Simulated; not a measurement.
# P2Sr2Ag2, a composed functional: a self-consistent calculation at fixed positions

Program: an electronic-structure code (development build), plane waves with its own PAW datasets. The cell is strained, with displaced atoms. It was generated, and needn't be a real material.

## Input

Lengths are in Å, energies in eV and positions fractional. Keys for the starting density, mixing and convergence are left out.

```yaml
crystal:
  lattice:
    - [4.442, 0.042712, -0.051416]
    - [-2.18401, 3.793142, 0.063243]
    - [-0.095975, 0.080904, 8.225731]
  atoms:
    - { symbol: P, position: [0.344993, 0.680127, 0.264707] }
    - { symbol: P, position: [0.670235, 0.321934, 0.745338] }
    - { symbol: Sr, position: [0.034814, 0.020841, 0.005732] }
    - { symbol: Sr, position: [0.988091, 0.965639, 0.492559] }
    - { symbol: Ag, position: [0.304783, 0.661989, 0.744592] }
    - { symbol: Ag, position: [0.687677, 0.343513, 0.243866] }
kpoints:
  mp_grid: { grid: [5, 5, 3], shift: [0.0, 0.5, 0.5] }
magnetization:
  spin_polarized: false
scf:
  occupations: { method: gaussian, width: 0.221 }
  lower_state_search: "off"
hamiltonian:
  pseudopotentials: { kind: paw }
  xc:
    exchange: { pbe: { weight: 1.0, kappa: 1.193, mu: 0.1508 } }
    correlation: { pbe: { weight: 1.0, beta: 0.0508 } }
basis:
  ecutwfc: 420
```

## Result

- Free energy: -23606.2866 eV per cell, -3934.3811 eV per atom (its zero depends on the PAW datasets)
- Energy extrapolated to zero smearing: -23606.2863 eV per cell
- Valence electrons: 68
- k-points at the start of the run: 38
- Spin: not polarised

Electrons near each atom are the smooth valence density's integral over a sphere (radii in Å: P 1.39, Sr 1.40, Ag 1.40). The spheres may overlap, only waves up to 11 Å⁻¹ are summed, and the values aren't ionic charges.

| Atom | Electrons |
|---|---|
| P 1 | 4.52 |
| P 2 | 4.49 |
| Sr 3 | 8.03 |
| Sr 4 | 8.06 |
| Ag 5 | 18.20 |
| Ag 6 | 18.20 |

Long-wave Fourier components of the smooth valence density, as the integral over the cell of the density times exp(-iG·r), in electrons:

| h k l | d, Å | Re | Im |
|---|---|---|---|
| 0 0 1 | 8.223 | -0.47 | -0.68 |
| 0 0 2 | 4.111 | -23.5 | -1.67 |
| 1 0 0 | 3.871 | -1.73 | -0.96 |
| 0 1 0 | 3.813 | -6.53 | 0.80 |
| 1 -1 0 | 3.805 | -8.54 | -1.93 |
| 1 0 -1 | 3.516 | -21.8 | -0.89 |
| 1 -1 -1 | 3.494 | 18.6 | 0.87 |
| 1 0 1 | 3.488 | 21.8 | -0.15 |
| 0 1 1 | 3.486 | -18.8 | -2.95 |
| 0 1 -1 | 3.433 | 19.0 | -2.77 |
| 1 -1 1 | 3.414 | -18.1 | -2.17 |
| 1 -1 -2 | 2.836 | 24.9 | -1.47 |
| 1 0 -2 | 2.833 | 18.4 | -1.08 |
| 0 1 2 | 2.824 | 22.1 | 1.08 |

This state isn't known to be the ground state.
